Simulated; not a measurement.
# O6PtNa2H6, r2SCAN: a self-consistent calculation at fixed positions

Program: an electronic-structure code (development build), plane waves with its own PAW datasets. The cell is a known structure type with other elements put in, at an estimated volume, with no exact symmetry. It was generated, and needn't be a real material.

## Input

Lengths are in Å, energies in eV and positions fractional. Keys for the starting density, mixing and convergence are left out.

```yaml
crystal:
  lattice:
    - [2.87459601, 5.07137534, 0.00296116]
    - [-2.89146383, 5.081114, -0.03879178]
    - [0.03404733, -0.01686981, 4.73122969]
  atoms:
    - { symbol: O, position: [0.295244, 0.728781, 0.255426] }
    - { symbol: O, position: [0.978441, 0.297279, 0.253733] }
    - { symbol: O, position: [0.722492, 0.981199, 0.255964] }
    - { symbol: O, position: [0.699394, 0.269527, 0.746353] }
    - { symbol: O, position: [0.024822, 0.700977, 0.745526] }
    - { symbol: O, position: [0.274418, 0.024094, 0.744785] }
    - { symbol: Pt, position: [0.000367, 0.004559, 0.995983] }
    - { symbol: Na, position: [0.335927, 0.331217, 0.995258] }
    - { symbol: Na, position: [0.664106, 0.667641, 0.998389] }
    - { symbol: H, position: [0.350208, 0.798629, 0.406728] }
    - { symbol: H, position: [0.854293, 0.347254, 0.404541] }
    - { symbol: H, position: [0.806995, 0.849338, 0.408355] }
    - { symbol: H, position: [0.655867, 0.194591, 0.593184] }
    - { symbol: H, position: [0.152996, 0.648472, 0.594502] }
    - { symbol: H, position: [0.199126, 0.145277, 0.59592] }
kpoints:
  mp_grid: { grid: [4, 4, 4], shift: [0.0, 0.0, 0.5] }
magnetization:
  spin_polarized: false
scf:
  occupations: { method: fermi_dirac }
  lower_state_search: "off"
hamiltonian:
  pseudopotentials: { kind: paw }
  xc: r2scan
basis:
  ecutwfc: 500
```

## Result

- Free energy: -19022.8209 eV per cell, -1268.1881 eV per atom (its zero depends on the PAW datasets)
- Energy extrapolated to zero smearing: -19022.8209 eV per cell
- Valence electrons: 78
- k-points at the start of the run: 32
- Spin: not polarised

Electrons near each atom are the smooth valence density's integral over a sphere (radii in Å: O 0.95, Pt 1.40, Na 1.40, H 0.66). The spheres may overlap, only waves up to 11 Å⁻¹ are summed, and the values aren't ionic charges.

| Atom | Electrons |
|---|---|
| O 1 | 5.87 |
| O 2 | 5.88 |
| O 3 | 5.82 |
| O 4 | 5.89 |
| O 5 | 5.86 |
| O 6 | 5.89 |
| Pt 7 | 17.19 |
| Na 8 | 8.43 |
| Na 9 | 8.39 |
| H 10 | 1.10 |
| H 11 | 1.12 |
| H 12 | 1.00 |
| H 13 | 1.13 |
| H 14 | 1.08 |
| H 15 | 1.13 |

Long-wave Fourier components of the smooth valence density, as its integral over the cell times exp(-iG·r), in electrons:

| h k l | d, Å | Re | Im |
|---|---|---|---|
| 1 1 0 | 5.076 | 13.3 | -0.19 |
| 0 1 0 | 5.021 | 13.6 | -0.64 |
| 1 0 0 | 5.006 | 12.9 | -0.23 |
| 0 0 1 | 4.731 | 25.2 | 0.67 |
| 1 1 -1 | 3.473 | 7.15 | -0.55 |
| 0 1 -1 | 3.471 | 1.93 | -0.63 |
| 1 0 1 | 3.454 | 6.59 | 0.08 |
| 1 1 1 | 3.449 | 1.65 | -0.34 |
| 1 0 -1 | 3.423 | 1.63 | -0.05 |
| 0 1 1 | 3.416 | 6.66 | -0.28 |
| 1 2 0 | 2.923 | 11.2 | -0.44 |
| 2 1 0 | 2.914 | 10.4 | -0.47 |
| 1 -1 0 | 2.883 | 10.3 | 0.21 |
| 2 2 0 | 2.538 | -5.25 | -0.09 |

This state isn't known to be the ground state.
